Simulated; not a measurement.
# Si4Nb4Ir4, PBE: a self-consistent calculation at fixed positions

Program: an electronic-structure code (development build), plane waves with its own PAW datasets. The cell is a known structure type with other elements put in, then strained and with its atoms displaced. It was generated, and needn't be a real material.

## Input

Lengths are in Å, energies in eV and positions fractional. Keys for the starting density, mixing and convergence are left out.

```yaml
crystal:
  lattice:
    - [6.435518, 0.032892, 0.012066]
    - [0.01952, 3.819986, -0.007073]
    - [0.013743, -0.013575, 7.309291]
  atoms:
    - { symbol: Si, position: [0.728739, 0.252256, 0.368506] }
    - { symbol: Si, position: [0.759705, 0.747365, 0.887786] }
    - { symbol: Si, position: [0.226183, 0.26464, 0.121273] }
    - { symbol: Si, position: [0.264732, 0.73584, 0.627946] }
    - { symbol: Nb, position: [0.973764, 0.233185, 0.66973] }
    - { symbol: Nb, position: [0.530277, 0.740325, 0.165181] }
    - { symbol: Nb, position: [0.490391, 0.245005, 0.824701] }
    - { symbol: Nb, position: [0.021722, 0.779799, 0.340559] }
    - { symbol: Ir, position: [0.352014, 0.265193, 0.432045] }
    - { symbol: Ir, position: [0.152671, 0.738642, 0.92438] }
    - { symbol: Ir, position: [0.856377, 0.26149, 0.041352] }
    - { symbol: Ir, position: [0.622425, 0.767175, 0.561895] }
kpoints:
  mp_grid: { grid: [3, 5, 3], shift: [0.0, 0.5, 0.5] }
magnetization:
  spin_polarized: false
scf:
  occupations: { method: fermi_dirac }
  lower_state_search: "off"
hamiltonian:
  pseudopotentials: { kind: paw }
  xc: pbe
basis:
  ecutwfc: 420
```

## Result

- Free energy: -68502.9981 eV per cell, -5708.5832 eV per atom (its zero depends on the PAW datasets)
- Energy extrapolated to zero smearing: -68502.9195 eV per cell
- Valence electrons: 136
- k-points at the start of the run: 23
- Spin: not polarised

Electrons near each atom are the smooth valence density's integral over a sphere (radii in Å: Si 1.40, Nb 1.40, Ir 1.40). The spheres may overlap, only waves up to 11 Å⁻¹ are summed, and the values aren't ionic charges.

| Atom | Electrons |
|---|---|
| Si 1 | 4.03 |
| Si 2 | 4.39 |
| Si 3 | 4.09 |
| Si 4 | 4.40 |
| Nb 5 | 11.33 |
| Nb 6 | 11.37 |
| Nb 7 | 11.39 |
| Nb 8 | 11.31 |
| Ir 9 | 16.33 |
| Ir 10 | 16.35 |
| Ir 11 | 16.42 |
| Ir 12 | 16.33 |

Long-wave Fourier components of the smooth valence density, as the integral over the cell of the density times exp(-iG·r), in electrons:

| h k l | d, Å | Re | Im |
|---|---|---|---|
| 0 0 1 | 7.309 | -0.03 | 3.11 |
| 1 0 0 | 6.435 | -1.94 | -0.36 |
| 1 0 1 | 4.839 | 12.7 | 3.25 |
| 1 0 -1 | 4.821 | 13.4 | 1.54 |
| 0 1 0 | 3.820 | 0.25 | -0.08 |
| 0 0 2 | 3.655 | 16.8 | 4.31 |
| 0 1 -1 | 3.391 | -8.56 | -1.80 |
| 0 1 1 | 3.380 | 2.63 | -0.05 |
| 1 1 0 | 3.300 | 2.82 | -0.07 |
| 1 -1 0 | 3.270 | -0.33 | 3.51 |
| 2 0 0 | 3.218 | 13.9 | -1.90 |
| 1 0 2 | 3.183 | 21.6 | 4.28 |
| 1 0 -2 | 3.173 | -20.4 | -1.62 |
| 1 1 -1 | 3.009 | 22.0 | -3.72 |

This state isn't known to be the ground state.
